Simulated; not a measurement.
# Mg4Sn4Sr4, PBE with spin-orbit coupling: a self-consistent calculation at fixed positions

Program: an electronic-structure code (development build), plane waves with its own PAW datasets. The cell is a crystal's, with a point defect. It was generated, and needn't be a real material.

## Input

Lengths are in Å, energies in eV and positions fractional. Keys for the starting density, mixing and convergence are left out.

```yaml
crystal:
  lattice:
    - [8.064399, -0.260886, -0.040962]
    - [-0.156915, 4.853242, 0.057949]
    - [-0.043817, 0.103059, 8.53388]
  atoms:
    - { symbol: Mg, position: [0.636307, 0.198584, 0.008351] }
    - { symbol: Mg, position: [0.883828, 0.781416, 0.57892] }
    - { symbol: Mg, position: [0.116097, 0.252304, 0.448521] }
    - { symbol: Sn, position: [0.328174, 0.735668, 0.937754] }
    - { symbol: Mg, position: [0.238385, 0.241232, 0.083462] }
    - { symbol: Sn, position: [0.215286, 0.778904, 0.579699] }
    - { symbol: Sn, position: [0.790817, 0.232991, 0.39669] }
    - { symbol: Sn, position: [0.736807, 0.782483, 0.908456] }
    - { symbol: Sr, position: [0.514534, 0.255015, 0.690103] }
    - { symbol: Sr, position: [0.009557, 0.730097, 0.190273] }
    - { symbol: Sr, position: [0.006398, 0.327516, 0.816139] }
    - { symbol: Sr, position: [0.476706, 0.756121, 0.311152] }
kpoints:
  mp_grid: { grid: [3, 4, 2], shift: [0.0, 0.0, 0.0] }
magnetization:
  noncollinear: true
  spin_orbit: true
scf:
  occupations: { method: fermi_dirac }
hamiltonian:
  pseudopotentials: { kind: paw_fr }
  xc: pbe
basis:
  ecutwfc: 420
```

## Result

- Free energy: -45982.5361 eV per cell, -3831.8780 eV per atom (its zero depends on the PAW datasets)
- Energy extrapolated to zero smearing: -45982.4350 eV per cell
- Valence electrons: 136
- k-points at the start of the run: 14
- Spin: spinor wavefunctions, with every site's spin moment under 0.01 μB

Electrons near each atom are the smooth valence density's integral over a sphere (radii in Å: Mg 1.40, Sn 1.40, Sr 1.40). The spheres may overlap, only waves up to 11 Å⁻¹ are summed, and the values aren't ionic charges.

| Atom | Electrons |
|---|---|
| Mg 1 | 9.09 |
| Mg 2 | 9.03 |
| Mg 3 | 9.09 |
| Sn 4 | 12.31 |
| Mg 5 | 9.07 |
| Sn 6 | 12.45 |
| Sn 7 | 12.38 |
| Sn 8 | 12.44 |
| Sr 9 | 8.06 |
| Sr 10 | 8.11 |
| Sr 11 | 8.13 |
| Sr 12 | 8.04 |

Long-wave Fourier components of the smooth valence density, as the integral over the cell of the density times exp(-iG·r), in electrons:

| h k l | d, Å | Re | Im |
|---|---|---|---|
| 0 0 1 | 8.532 | 1.73 | 6.51 |
| 1 0 0 | 8.052 | 7.62 | -2.23 |
| 1 0 -1 | 5.882 | -15.8 | 3.03 |
| 1 0 1 | 5.829 | -16.8 | -1.91 |
| 0 1 0 | 4.845 | 5.11 | 5.92 |
| 1 -1 0 | 4.275 | -11.3 | 6.06 |
| 0 0 2 | 4.266 | 24.9 | 8.86 |
| 0 1 1 | 4.256 | -10.2 | 2.52 |
| 0 1 -1 | 4.171 | 7.25 | 4.31 |
| 1 1 0 | 4.038 | 4.01 | 3.83 |
| 2 0 0 | 4.026 | -16.9 | -2.19 |
| 1 -1 -1 | 3.861 | -0.94 | 3.28 |
| 1 0 -2 | 3.784 | 19.3 | 0.99 |
| 1 -1 1 | 3.783 | 9.00 | 3.87 |

This state isn't known to be the ground state.
